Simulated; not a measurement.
# Li4F8Cs4, r2SCAN: a self-consistent calculation at fixed positions

Program: an electronic-structure code (development build), plane waves with its own PAW datasets. The cell is a known structure type with other elements put in, at an estimated volume. It was generated, and needn't be a real material.

## Input

Lengths are in Å, energies in eV and positions fractional. Keys for the starting density, mixing and convergence are left out.

```yaml
crystal:
  lattice:
    - [5.926719, 0.0, 0.0]
    - [2.96336, -5.672572, 0.0]
    - [0.683901, 0.0, -7.961078]
  atoms:
    - { symbol: Li, position: [0.406, 0.618, 0.649] }
    - { symbol: Li, position: [0.976, 0.618, 0.851] }
    - { symbol: Li, position: [0.594, 0.382, 0.351] }
    - { symbol: Li, position: [0.024, 0.382, 0.149] }
    - { symbol: F, position: [0.682, 0.636, 0.75] }
    - { symbol: F, position: [0.318, 0.364, 0.25] }
    - { symbol: Cs, position: [0.6754, 0.179, 0.9287] }
    - { symbol: Cs, position: [0.1456, 0.179, 0.5713] }
    - { symbol: Cs, position: [0.3246, 0.821, 0.0713] }
    - { symbol: Cs, position: [0.8544, 0.821, 0.4287] }
    - { symbol: F, position: [0.116, 0.768, 0.75] }
    - { symbol: F, position: [0.884, 0.232, 0.25] }
    - { symbol: F, position: [0.581, 0.276, 0.584] }
    - { symbol: F, position: [0.143, 0.276, 0.916] }
    - { symbol: F, position: [0.419, 0.724, 0.416] }
    - { symbol: F, position: [0.857, 0.724, 0.084] }
kpoints:
  mp_grid: { grid: [4, 3, 3], shift: [0.5, 0.0, 0.5] }
magnetization:
  spin_polarized: false
scf:
  occupations: { method: methfessel_paxton, width: 0.0439 }
  lower_state_search: "off"
hamiltonian:
  pseudopotentials: { kind: paw }
  xc: r2scan
basis:
  ecutwfc: 500
```

## Result

- Free energy: -30066.5338 eV per cell, -1879.1584 eV per atom (its zero depends on the PAW datasets)
- Energy extrapolated to zero smearing: -30066.5338 eV per cell
- Valence electrons: 104
- k-points at the start of the run: 18
- Spin: not polarised

Electrons near each atom are the smooth valence density's integral over a sphere (radii in Å: Li 1.40, F 0.96, Cs 1.40). The spheres may overlap, only waves up to 11 Å⁻¹ are summed, and the values aren't ionic charges.

| Atom | Electrons |
|---|---|
| Li 1 | 4.21 |
| Li 2 | 4.21 |
| Li 3 | 4.21 |
| Li 4 | 4.21 |
| F 5 | 6.72 |
| F 6 | 6.72 |
| Cs 7 | 6.72 |
| Cs 8 | 6.72 |
| Cs 9 | 6.72 |
| Cs 10 | 6.72 |
| F 11 | 6.79 |
| F 12 | 6.79 |
| F 13 | 6.74 |
| F 14 | 6.74 |
| F 15 | 6.74 |
| F 16 | 6.74 |

Long-wave Fourier components of the smooth valence density, as its integral over the cell times exp(-iG·r), in electrons:

| h k l | d, Å | Re | Im |
|---|---|---|---|
| 0 1 0 | 5.673 | -7.87 | 0.00 |
| 1 1 0 | 5.238 | 3.71 | 0.00 |
| 1 0 0 | 5.238 | 3.71 | 0.00 |
| 0 1 1 | 4.620 | -6.19 | 0.00 |
| 0 1 -1 | 4.620 | 6.19 | 0.00 |
| 1 0 1 | 4.537 | 11.1 | 0.00 |
| 1 1 1 | 4.537 | -11.1 | 0.00 |
| 1 1 -1 | 4.231 | -12.0 | 0.00 |
| 1 0 -1 | 4.231 | 12.0 | 0.00 |
| 0 0 2 | 3.981 | -3.56 | 0.00 |
| 1 1 2 | 3.292 | -3.83 | 0.00 |
| 1 0 2 | 3.292 | -3.83 | 0.00 |
| 0 1 2 | 3.258 | 9.97 | 0.00 |
| 0 1 -2 | 3.258 | 9.97 | 0.00 |

This state isn't known to be the ground state.
